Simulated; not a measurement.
# F6Cr2K2, a composed functional: a self-consistent calculation at fixed positions

Program: an electronic-structure code (development build), plane waves with its own PAW datasets. The cell is disordered. It was generated, and needn't be a real material.

## Input

Lengths are in Å, energies in eV and positions fractional. Keys for the starting density, mixing and convergence are left out.

```yaml
crystal:
  lattice:
    - [5.975171, -0.391334, -0.044797]
    - [-1.188372, 4.936165, -0.822596]
    - [0.183761, 0.29303, 5.649174]
  atoms:
    - { symbol: F, position: [0.76405, 0.137362, 0.280933] }
    - { symbol: F, position: [0.862278, 0.348726, 0.067569] }
    - { symbol: F, position: [0.745119, 0.956203, 0.845174] }
    - { symbol: F, position: [0.373217, 0.93635, 0.635315] }
    - { symbol: F, position: [0.659811, 0.073253, 0.558754] }
    - { symbol: F, position: [0.008802, 0.629368, 0.940627] }
    - { symbol: Cr, position: [0.085235, 0.0675, 0.098967] }
    - { symbol: K, position: [0.422405, 0.68435, 0.134696] }
    - { symbol: K, position: [0.903415, 0.653987, 0.494326] }
    - { symbol: Cr, position: [0.204235, 0.279068, 0.662573] }
kpoints:
  mp_grid: { grid: [3, 4, 3], shift: [0.5, 0.5, 0.5] }
magnetization:
  spin_polarized: false
scf:
  occupations: { method: gaussian, width: 0.0312 }
  lower_state_search: "off"
hamiltonian:
  pseudopotentials: { kind: paw }
  xc: { exchange: b88, correlation: pbe }
basis:
  ecutwfc: 420
```

## Result

- Free energy: -14694.8787 eV per cell, -1469.4879 eV per atom (its zero depends on the PAW datasets)
- Energy extrapolated to zero smearing: -14694.8760 eV per cell
- Valence electrons: 88
- k-points at the start of the run: 18
- Spin: not polarised

Electrons near each atom are the smooth valence density's integral over a sphere (radii in Å: F 0.96, Cr 1.40, K 1.40). The spheres may overlap, only waves up to 11 Å⁻¹ are summed, and the values aren't ionic charges.

| Atom | Electrons |
|---|---|
| F 1 | 6.63 |
| F 2 | 6.65 |
| F 3 | 6.64 |
| F 4 | 6.62 |
| F 5 | 6.61 |
| F 6 | 6.66 |
| Cr 7 | 12.80 |
| K 8 | 7.87 |
| K 9 | 7.88 |
| Cr 10 | 12.68 |

Long-wave Fourier components of the smooth valence density, as its integral over the cell times exp(-iG·r), in electrons:

| h k l | d, Å | Re | Im |
|---|---|---|---|
| 1 0 0 | 5.726 | 16.6 | 1.40 |
| 0 0 1 | 5.620 | 5.19 | 3.72 |
| 0 1 0 | 4.886 | 15.9 | -8.29 |
| 1 -1 0 | 4.405 | -3.87 | 11.5 |
| 1 0 -1 | 4.038 | 4.25 | 3.13 |
| 1 0 1 | 3.984 | 19.8 | -3.49 |
| 0 1 -1 | 3.920 | -2.92 | 1.06 |
| 1 -1 1 | 3.638 | 5.09 | 6.61 |
| 0 1 1 | 3.492 | -2.57 | 4.75 |
| 1 -1 -1 | 3.318 | 2.59 | 1.62 |
| 1 1 0 | 3.275 | -7.30 | -2.66 |
| 1 1 -1 | 2.941 | 23.0 | 13.2 |
| 2 0 0 | 2.863 | -7.68 | 1.23 |
| 2 -1 0 | 2.861 | 4.12 | -30.1 |

This state isn't known to be the ground state.
